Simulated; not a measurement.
# PtCs2I6, PBE: a self-consistent calculation at fixed positions

Program: an electronic-structure code (development build), plane waves with its own PAW datasets. The cell is a known structure type with other elements put in, then strained and with its atoms displaced. It was generated, and needn't be a real material.

## Input

Lengths are in Å, energies in eV and positions fractional. Keys for the starting density, mixing and convergence are left out.

```yaml
crystal:
  lattice:
    - [0.004047, 5.653571, 5.536719]
    - [5.60868, -0.151586, 5.692352]
    - [5.479981, 5.680506, -0.022888]
  atoms:
    - { symbol: Pt, position: [0.010602, 0.964947, 0.00856] }
    - { symbol: Cs, position: [0.309054, 0.256469, 0.206211] }
    - { symbol: Cs, position: [0.759915, 0.765335, 0.720797] }
    - { symbol: I, position: [0.75591, 0.243011, 0.228467] }
    - { symbol: I, position: [0.22462, 0.757495, 0.249432] }
    - { symbol: I, position: [0.235348, 0.767821, 0.772731] }
    - { symbol: I, position: [0.774824, 0.205415, 0.798262] }
    - { symbol: I, position: [0.236907, 0.253663, 0.750101] }
    - { symbol: I, position: [0.761175, 0.790781, 0.229246] }
kpoints:
  mp_grid: { grid: [3, 3, 3], shift: [0.0, 0.0, 0.0] }
magnetization:
  spin_polarized: false
scf:
  occupations: { method: fermi_dirac, width: 0.0279 }
  lower_state_search: "off"
hamiltonian:
  pseudopotentials: { kind: paw }
  xc: pbe
basis:
  ecutwfc: 420
```

## Result

- Free energy: -68947.5466 eV per cell, -7660.8385 eV per atom (its zero depends on the PAW datasets)
- Energy extrapolated to zero smearing: -68947.5466 eV per cell
- Valence electrons: 138
- k-points at the start of the run: 14
- Spin: not polarised

Electrons near each atom are the smooth valence density's integral over a sphere (radii in Å: Pt 1.40, Cs 1.40, I 1.40). The spheres may overlap, only waves up to 11 Å⁻¹ are summed, and the values aren't ionic charges.

| Atom | Electrons |
|---|---|
| Pt 1 | 17.32 |
| Cs 2 | 6.71 |
| Cs 3 | 6.70 |
| I 4 | 15.11 |
| I 5 | 15.14 |
| I 6 | 15.25 |
| I 7 | 15.17 |
| I 8 | 15.08 |
| I 9 | 15.26 |

Long-wave Fourier components of the smooth valence density, as the integral over the cell of the density times exp(-iG·r), in electrons:

| h k l | d, Å | Re | Im |
|---|---|---|---|
| 0 1 0 | 6.674 | 26.7 | 3.35 |
| 0 0 1 | 6.472 | 27.1 | -1.28 |
| 1 1 1 | 6.443 | 29.6 | 0.97 |
| 1 0 0 | 6.434 | 22.7 | -0.56 |
| 1 0 1 | 5.740 | 33.0 | 4.79 |
| 1 1 0 | 5.623 | 32.3 | 12.9 |
| 0 1 1 | 5.540 | 31.8 | -1.47 |
| 0 1 -1 | 4.080 | -0.33 | -1.17 |
| 1 -1 0 | 4.030 | -1.78 | -0.37 |
| 1 2 1 | 3.993 | -1.38 | 11.2 |
| 2 1 1 | 3.956 | -1.49 | 0.67 |
| 1 1 2 | 3.944 | -0.18 | 6.69 |
| 1 0 -1 | 3.901 | -3.13 | 0.35 |
| 1 -1 1 | 3.502 | 2.78 | -0.87 |

This state isn't known to be the ground state.
